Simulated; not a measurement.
# PtCr3N, r2SCAN0: a self-consistent calculation at fixed positions

Program: an electronic-structure code (development build), plane waves with its own PAW datasets. The cell is a known structure type with other elements put in, at an estimated volume. It was generated, and needn't be a real material.

## Input

Lengths are in Å, energies in eV and positions fractional. Keys for the starting density, mixing and convergence are left out.

```yaml
crystal:
  lattice:
    - [3.956171, 0.0, 0.0]
    - [0.0, 3.956171, 0.0]
    - [0.0, 0.0, 3.956171]
  atoms:
    - { symbol: Pt, position: [0.0, 0.0, 0.0] }
    - { symbol: Cr, position: [0.0, 0.5, 0.5], spin: -2.1 }
    - { symbol: Cr, position: [0.5, 0.0, 0.5], spin: 2.1 }
    - { symbol: Cr, position: [0.5, 0.5, 0.0], spin: -2.1 }
    - { symbol: "N", position: [0.5, 0.5, 0.5] }
  symmetry: { detect: false, time_reversal: true }
kpoints:
  mp_grid: { grid: [3, 3, 3], shift: [0, 0, 0] }
magnetization:
  spin_polarized: true
scf:
  occupations: { method: fermi_dirac }
hamiltonian:
  pseudopotentials: { kind: paw }
  xc: r2scan0
basis:
  ecutwfc: 500
```

## Result

The hybrid ran on the mesh above. Its free energy and density were then corrected to a 5×5×5 mesh, by adding the change that an r2SCAN run showed between the two meshes.

- Free energy: -23063.5639 eV per cell, -4612.7128 eV per atom (its zero depends on the PAW datasets)
- Valence electrons: 65
- k-points at the start of the run: 14
- Spin: collinear
- Total spin moment of the cell: about -4.6 μB

Electrons near each atom are the smooth valence density's integral over a sphere (radii in Å: Pt 1.40, Cr 1.40, N 1.02). The spheres may overlap, only waves up to 11 Å⁻¹ are summed, and the values aren't ionic charges. The spin moments are the program's own, from other spheres that don't overlap.

| Atom | Electrons | Spin moment, μB |
|---|---|---|
| Pt 1 | 17.19 | -0.14 |
| Cr 2 | 13.72 | -2.85 |
| Cr 3 | 13.72 | 2.72 |
| Cr 4 | 13.72 | -2.85 |
| N 5 | 5.35 | -0.01 |

Long-wave Fourier components of the smooth valence density, as its integral over the cell times exp(-iG·r), in electrons:

| h k l | d, Å | Re | Im |
|---|---|---|---|
| 0 0 1 | 3.956 | -1.61 | 0.00 |
| 0 1 0 | 3.956 | -1.52 | 0.00 |
| 1 0 0 | 3.956 | -1.61 | 0.00 |
| 0 1 1 | 2.797 | 4.57 | 0.00 |
| 0 1 -1 | 2.797 | 4.57 | 0.00 |
| 1 0 1 | 2.797 | 4.42 | 0.00 |
| 1 0 -1 | 2.797 | 4.40 | 0.00 |
| 1 1 0 | 2.797 | 4.57 | 0.00 |
| 1 -1 0 | 2.797 | 4.57 | 0.00 |
| 1 1 1 | 2.284 | 28.0 | 0.00 |
| 1 1 -1 | 2.284 | 28.0 | 0.00 |
| 1 -1 1 | 2.284 | 28.0 | 0.00 |
| 1 -1 -1 | 2.284 | 28.0 | 0.00 |
| 0 0 2 | 1.978 | 28.2 | 0.00 |

This state isn't known to be the ground state. A hybrid can settle in a wrong state on a partly filled d or f shell, so these values are doubtful.
